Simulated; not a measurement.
# W2Cd2O8, r2SCAN: a self-consistent calculation at fixed positions

Program: an electronic-structure code (development build), plane waves with its own PAW datasets. The cell is a slab in vacuum. It was generated, and needn't be a real material.

## Input

Lengths are in Å, energies in eV and positions fractional. Keys for the starting density, mixing and convergence are left out.

```yaml
crystal:
  lattice:
    - [5.038572, 0.0, 0.0]
    - [-0.264687, 7.975112, 0.0]
    - [0.0, 0.0, 20.85609567]
  atoms:
    - { symbol: W, position: [0.009638, 0.185954, 0.57317742] }
    - { symbol: W, position: [0.003259, 0.18874, 0.40740581] }
    - { symbol: Cd, position: [0.502843, 0.908767, 0.49811113] }
    - { symbol: Cd, position: [0.507004, 0.466616, 0.47630775] }
    - { symbol: O, position: [0.194028, 0.439651, 0.55749935] }
    - { symbol: O, position: [0.817459, 0.26411, 0.47933216] }
    - { symbol: O, position: [0.808605, 0.940914, 0.4181524] }
    - { symbol: O, position: [0.186426, 0.110209, 0.49853528] }
    - { symbol: O, position: [0.244155, 0.726547, 0.43976322] }
    - { symbol: O, position: [0.771435, 0.025755, 0.57597076] }
    - { symbol: O, position: [0.75889, 0.647087, 0.53688875] }
    - { symbol: O, position: [0.261401, 0.773223, 0.59259419] }
kpoints:
  mp_grid: { grid: [4, 3, 1], shift: [0.5, 0.0, 0.0] }
magnetization:
  spin_polarized: false
scf:
  occupations: { method: fermi_dirac }
hamiltonian:
  pseudopotentials: { kind: paw }
  xc: r2scan
basis:
  ecutwfc: 500
efield:
  axis: 3
  dipole_correction: true
```

## Result

- Free energy: -41851.9424 eV per cell, -3487.6619 eV per atom (its zero depends on the PAW datasets)
- Energy extrapolated to zero smearing: -41851.6269 eV per cell
- Valence electrons: 116
- k-points at the start of the run: 6
- Spin: not polarised

Electrons near each atom are the smooth valence density's integral over a sphere (radii in Å: W 1.40, Cd 1.40, O 0.95). The spheres may overlap, only waves up to 11 Å⁻¹ are summed, and the values aren't ionic charges.

| Atom | Electrons |
|---|---|
| W 1 | 12.81 |
| W 2 | 12.17 |
| Cd 3 | 18.53 |
| Cd 4 | 18.49 |
| O 5 | 5.41 |
| O 6 | 5.66 |
| O 7 | 5.39 |
| O 8 | 5.68 |
| O 9 | 5.29 |
| O 10 | 5.76 |
| O 11 | 5.25 |
| O 12 | 5.16 |

Long-wave Fourier components of the smooth valence density, as its integral over the cell times exp(-iG·r), in electrons:

| h k l | d, Å | Re | Im |
|---|---|---|---|
| 0 0 1 | 20.856 | -108 | -1.02 |
| 0 0 2 | 10.428 | 84.9 | 1.61 |
| 0 1 0 | 7.975 | 12.9 | -10.2 |
| 0 1 1 | 7.449 | -13.2 | 8.63 |
| 0 1 -1 | 7.449 | -8.44 | 8.59 |
| 0 0 3 | 6.952 | -55.5 | -1.82 |
| 0 1 2 | 6.335 | 8.54 | -4.96 |
| 0 1 -2 | 6.335 | 2.07 | -3.86 |
| 0 1 3 | 5.240 | -0.74 | 1.21 |
| 0 1 -3 | 5.240 | 3.38 | -2.45 |
| 0 0 4 | 5.214 | 27.5 | 2.22 |
| 1 0 0 | 5.036 | -3.75 | 0.01 |
| 1 0 1 | 4.895 | 9.25 | 0.81 |
| 1 0 -1 | 4.895 | 4.29 | -1.31 |

This state isn't known to be the ground state.
